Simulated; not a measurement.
# Li8Br8, a composed functional: a self-consistent calculation at fixed positions

Program: an electronic-structure code (development build), plane waves with its own PAW datasets. The cell is a slab in vacuum. It was generated, and needn't be a real material.

## Input

Lengths are in Å, energies in eV and positions fractional. Keys for the starting density, mixing and convergence are left out.

```yaml
crystal:
  lattice:
    - [3.860113, 0.0, 0.0]
    - [1.91285, -3.363198, 0.0]
    - [0.0, 0.0, 41.22190945]
  atoms:
    - { symbol: Li, position: [0.286877, 0.284657, 0.25468817] }
    - { symbol: Li, position: [0.630591, 0.566167, 0.3305459] }
    - { symbol: Li, position: [0.942911, 0.953344, 0.40960636] }
    - { symbol: Li, position: [0.335383, 0.182173, 0.48015494] }
    - { symbol: Li, position: [0.614236, 0.486184, 0.55708642] }
    - { symbol: Li, position: [0.890976, 0.924643, 0.63141528] }
    - { symbol: Li, position: [0.319966, 0.244321, 0.71565036] }
    - { symbol: Li, position: [0.561826, 0.591104, 0.79379898] }
    - { symbol: Br, position: [0.640811, 0.594641, 0.20620103] }
    - { symbol: Br, position: [0.845016, 0.954795, 0.29539244] }
    - { symbol: Br, position: [0.279224, 0.306722, 0.36853961] }
    - { symbol: Br, position: [0.649092, 0.519688, 0.44235697] }
    - { symbol: Br, position: [0.94493, 0.889425, 0.52634476] }
    - { symbol: Br, position: [0.223858, 0.226453, 0.59591786] }
    - { symbol: Br, position: [0.545899, 0.417692, 0.66897885] }
    - { symbol: Br, position: [0.932323, 0.958122, 0.74539318] }
kpoints:
  mp_grid: { grid: [5, 5, 1], shift: [0.5, 0.5, 0.0] }
magnetization:
  spin_polarized: false
scf:
  occupations: { method: fermi_dirac }
  lower_state_search: "off"
hamiltonian:
  pseudopotentials: { kind: paw }
  xc: { exchange: { rpw86: 0.8, pbe: 0.2 }, correlation: lyp }
efield:
  axis: 3
  dipole_correction: true
basis:
  ecutwfc: 420
```

## Result

- Free energy: -24154.6617 eV per cell, -1509.6664 eV per atom (its zero depends on the PAW datasets)
- Energy extrapolated to zero smearing: -24154.6124 eV per cell
- Valence electrons: 80
- k-points at the start of the run: 13
- Spin: not polarised

Electrons near each atom are the smooth valence density's integral over a sphere (radii in Å: Li 1.40, Br 1.40). The spheres may overlap, only waves up to 11 Å⁻¹ are summed, and the values aren't ionic charges.

| Atom | Electrons |
|---|---|
| Li 1 | 2.44 |
| Li 2 | 2.70 |
| Li 3 | 2.70 |
| Li 4 | 2.47 |
| Li 5 | 2.77 |
| Li 6 | 2.79 |
| Li 7 | 2.86 |
| Li 8 | 2.27 |
| Br 9 | 5.85 |
| Br 10 | 6.16 |
| Br 11 | 6.15 |
| Br 12 | 6.17 |
| Br 13 | 6.16 |
| Br 14 | 6.17 |
| Br 15 | 6.17 |
| Br 16 | 6.12 |

Long-wave Fourier components of the smooth valence density, as its integral over the cell times exp(-iG·r), in electrons:

| h k l | d, Å | Re | Im |
|---|---|---|---|
| 0 0 1 | 41.222 | -39.2 | -1.38 |
| 0 0 2 | 20.611 | -12.1 | -1.98 |
| 0 0 3 | 13.741 | 6.70 | 0.85 |
| 0 0 4 | 10.306 | 6.57 | 1.53 |
| 0 0 5 | 8.244 | 3.15 | 2.87 |
| 0 0 6 | 6.870 | -4.35 | -2.64 |
| 0 0 7 | 5.889 | -1.57 | -3.85 |
| 0 0 8 | 5.153 | -2.81 | 0.26 |
| 0 0 9 | 4.580 | 3.60 | 6.79 |
| 0 0 10 | 4.122 | 0.62 | -1.29 |
| 0 0 11 | 3.747 | 3.13 | -3.84 |
| 0 0 12 | 3.435 | -4.30 | -3.64 |
| 0 1 0 | 3.363 | -1.88 | -4.60 |
| 1 0 0 | 3.355 | -2.68 | 5.21 |

This state isn't known to be the ground state.
